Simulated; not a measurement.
# K2NiO2Tl2C2, r2SCAN: a self-consistent calculation at fixed positions

Program: an electronic-structure code (development build), plane waves with its own PAW datasets. The cell is a stack of two films. It was generated, and needn't be a real material.

## Input

Lengths are in Å, energies in eV and positions fractional. Keys for the starting density, mixing and convergence are left out.

```yaml
crystal:
  lattice:
    - [3.978225, 0.049788, 0.053409]
    - [-0.049788, -4.141246, 0.032781]
    - [0.204511, -0.125522, 15.461635]
  atoms:
    - { symbol: K, position: [0.775204, 0.018608, 0.072381] }
    - { symbol: K, position: [0.838692, 0.050729, 0.332319] }
    - { symbol: Ni, position: [0.329367, 0.496661, 0.206125] }
    - { symbol: O, position: [0.330782, 0.530782, 0.317825] }
    - { symbol: O, position: [0.314734, 0.544159, 0.108806] }
    - { symbol: Tl, position: [0.330064, 0.940542, 0.515601] }
    - { symbol: Tl, position: [0.367013, 0.93778, 0.793297] }
    - { symbol: C, position: [0.827593, 0.428646, 0.645667] }
    - { symbol: C, position: [0.887583, 0.441597, 0.915153] }
kpoints:
  mp_grid: { grid: [5, 4, 2], shift: [0.0, 0.5, 0.0] }
magnetization:
  spin_polarized: false
scf:
  occupations: { method: cold, width: 0.2093 }
  lower_state_search: "off"
hamiltonian:
  pseudopotentials: { kind: paw }
  xc: r2scan
basis:
  ecutwfc: 500
```

## Result

- Free energy: -33472.2635 eV per cell, -3719.1404 eV per atom (its zero depends on the PAW datasets)
- Energy extrapolated to zero smearing: -33472.2421 eV per cell
- Valence electrons: 82
- k-points at the start of the run: 20
- Spin: not polarised

Electrons near each atom are the smooth valence density's integral over a sphere (radii in Å: K 1.40, Ni 1.38, O 0.95, Tl 1.40, C 1.06). The spheres may overlap, only waves up to 11 Å⁻¹ are summed, and the values aren't ionic charges.

| Atom | Electrons |
|---|---|
| K 1 | 7.82 |
| K 2 | 7.84 |
| Ni 3 | 19.28 |
| O 4 | 5.59 |
| O 5 | 5.81 |
| Tl 6 | 11.11 |
| Tl 7 | 11.07 |
| C 8 | 2.92 |
| C 9 | 2.94 |

Long-wave Fourier components of the smooth valence density, as its integral over the cell times exp(-iG·r), in electrons:

| h k l | d, Å | Re | Im |
|---|---|---|---|
| 0 0 1 | 15.456 | 2.35 | -19.2 |
| 0 0 2 | 7.728 | -14.2 | -6.31 |
| 0 0 3 | 5.152 | -14.6 | 1.42 |
| 0 1 0 | 4.140 | -1.93 | 3.77 |
| 0 1 1 | 4.016 | -12.5 | 18.2 |
| 0 1 -1 | 3.982 | -7.34 | -21.2 |
| 1 0 0 | 3.976 | -14.1 | -20.9 |
| 1 0 1 | 3.876 | -8.14 | 6.73 |
| 0 0 4 | 3.864 | 5.00 | -12.3 |
| 1 0 -1 | 3.826 | 8.92 | -0.07 |
| 0 1 2 | 3.675 | 16.0 | 12.0 |
| 0 1 -2 | 3.624 | 15.7 | -10.9 |
| 1 0 2 | 3.575 | 2.55 | 16.3 |
| 1 0 -2 | 3.498 | 12.5 | 8.00 |

This state isn't known to be the ground state.
